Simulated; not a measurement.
# SrHSiGa, PBE: a self-consistent calculation at fixed positions

Program: an electronic-structure code (development build), plane waves with its own PAW datasets. The cell is a known structure type with other elements put in, then strained and with its atoms displaced. It was generated, and needn't be a real material.

## Input

Lengths are in Å, energies in eV and positions fractional. Keys for the starting density, mixing and convergence are left out.

```yaml
crystal:
  lattice:
    - [4.155658, -0.011846, 0.014662]
    - [-2.088088, 3.699449, -0.041554]
    - [0.017965, -0.048418, 5.1058]
  atoms:
    - { symbol: Sr, position: [0.001246, 0.004742, 0.001204] }
    - { symbol: H, position: [0.670657, 0.323593, 0.867279] }
    - { symbol: Si, position: [0.317852, 0.646147, 0.450933] }
    - { symbol: Ga, position: [0.675883, 0.312864, 0.542102] }
kpoints:
  mp_grid: { grid: [5, 5, 4], shift: [0.5, 0.0, 0.5] }
magnetization:
  spin_polarized: false
scf:
  occupations: { method: fermi_dirac }
  lower_state_search: "off"
hamiltonian:
  pseudopotentials: { kind: paw }
  xc: pbe
basis:
  ecutwfc: 420
```

## Result

- Free energy: -7980.4637 eV per cell, -1995.1159 eV per atom (its zero depends on the PAW datasets)
- Energy extrapolated to zero smearing: -7980.4627 eV per cell
- Valence electrons: 28
- k-points at the start of the run: 50
- Spin: not polarised

Electrons near each atom are the smooth valence density's integral over a sphere (radii in Å: Sr 1.40, H 0.66, Si 1.40, Ga 1.40). The spheres may overlap, only waves up to 11 Å⁻¹ are summed, and the values aren't ionic charges.

| Atom | Electrons |
|---|---|
| Sr 1 | 8.01 |
| H 2 | 0.70 |
| Si 3 | 3.32 |
| Ga 4 | 12.31 |

Long-wave Fourier components of the smooth valence density, as its integral over the cell times exp(-iG·r), in electrons:

| h k l | d, Å | Re | Im |
|---|---|---|---|
| 0 0 1 | 5.105 | -5.52 | 2.71 |
| 0 1 0 | 3.693 | 0.33 | -8.73 |
| 1 -1 0 | 3.630 | -2.20 | -6.54 |
| 1 0 0 | 3.613 | -0.01 | 7.95 |
| 0 1 -1 | 3.019 | 5.48 | 7.66 |
| 1 -1 1 | 2.980 | 13.0 | 3.72 |
| 0 1 1 | 2.966 | 11.2 | 5.73 |
| 1 0 -1 | 2.954 | 11.5 | -5.28 |
| 1 0 1 | 2.945 | 5.69 | -7.68 |
| 1 -1 -1 | 2.937 | 7.80 | 7.14 |
| 0 0 2 | 2.553 | 11.2 | -3.28 |
| 1 -2 0 | 2.123 | 10.1 | -2.20 |
| 0 1 -2 | 2.118 | 3.17 | -6.89 |
| 1 1 0 | 2.113 | 10.4 | 0.45 |

This state isn't known to be the ground state.
